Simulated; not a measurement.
# Nb2Ru2, a composed functional: a self-consistent calculation at fixed positions

Program: an electronic-structure code (development build), plane waves with its own PAW datasets. The cell is strained, with displaced atoms. It was generated, and needn't be a real material.

## Input

Lengths are in Å, energies in eV and positions fractional. Keys for the starting density, mixing and convergence are left out.

```yaml
crystal:
  lattice:
    - [3.042259, 0.010919, -3.422114]
    - [0.028126, 3.093042, 0.015273]
    - [3.024843, 0.045333, 3.406656]
  atoms:
    - { symbol: Nb, position: [0.006051, 0.996317, 0.0029] }
    - { symbol: Nb, position: [0.511471, 0.048386, 0.480567] }
    - { symbol: Ru, position: [0.996402, 0.495416, 0.520828] }
    - { symbol: Ru, position: [0.528553, 0.505415, 0.034913] }
kpoints:
  mp_grid: { grid: [3, 4, 3], shift: [0, 0, 0] }
magnetization:
  spin_polarized: false
scf:
  occupations: { method: fermi_dirac }
hamiltonian:
  pseudopotentials: { kind: paw }
  xc:
    exchange: pbe
    correlation: pbe
    exx: { coeff: 0.246, omega: 0.178 }
basis:
  ecutwfc: 420
```

## Result

The hybrid ran on the mesh above. Its free energy and density were then corrected to a 4×6×4 mesh, by adding the change that a PBE run showed between the two meshes.

- Free energy: -20869.9960 eV per cell, -5217.4990 eV per atom (its zero depends on the PAW datasets)
- Valence electrons: 58
- k-points at the start of the run: 19
- Spin: not polarised

Electrons near each atom are the smooth valence density's integral over a sphere (radii in Å: Nb 1.40, Ru 1.40). The spheres may overlap, only waves up to 11 Å⁻¹ are summed, and the values aren't ionic charges.

| Atom | Electrons |
|---|---|
| Nb 1 | 11.39 |
| Nb 2 | 11.47 |
| Ru 3 | 15.37 |
| Ru 4 | 15.42 |

Long-wave Fourier components of the smooth valence density, as its integral over the cell times exp(-iG·r), in electrons:

| h k l | d, Å | Re | Im |
|---|---|---|---|
| 1 0 0 | 4.547 | 0.23 | 2.89 |
| 0 0 1 | 4.523 | -0.14 | -2.46 |
| 1 0 -1 | 3.414 | -6.17 | -3.77 |
| 0 1 0 | 3.092 | -6.30 | -1.92 |
| 1 0 1 | 3.033 | -5.13 | 4.88 |
| 0 1 1 | 2.578 | 0.28 | 2.30 |
| 1 1 0 | 2.566 | 0.21 | -0.19 |
| 1 -1 0 | 2.549 | 0.05 | -2.73 |
| 0 1 -1 | 2.529 | 0.51 | 2.26 |
| 1 -1 -1 | 2.304 | 23.5 | 1.73 |
| 1 1 -1 | 2.281 | 22.5 | -0.86 |
| 2 0 0 | 2.273 | 22.5 | -3.13 |
| 0 0 2 | 2.262 | 21.8 | -3.80 |
| 1 1 1 | 2.186 | 21.0 | -4.51 |

This state isn't known to be the ground state.
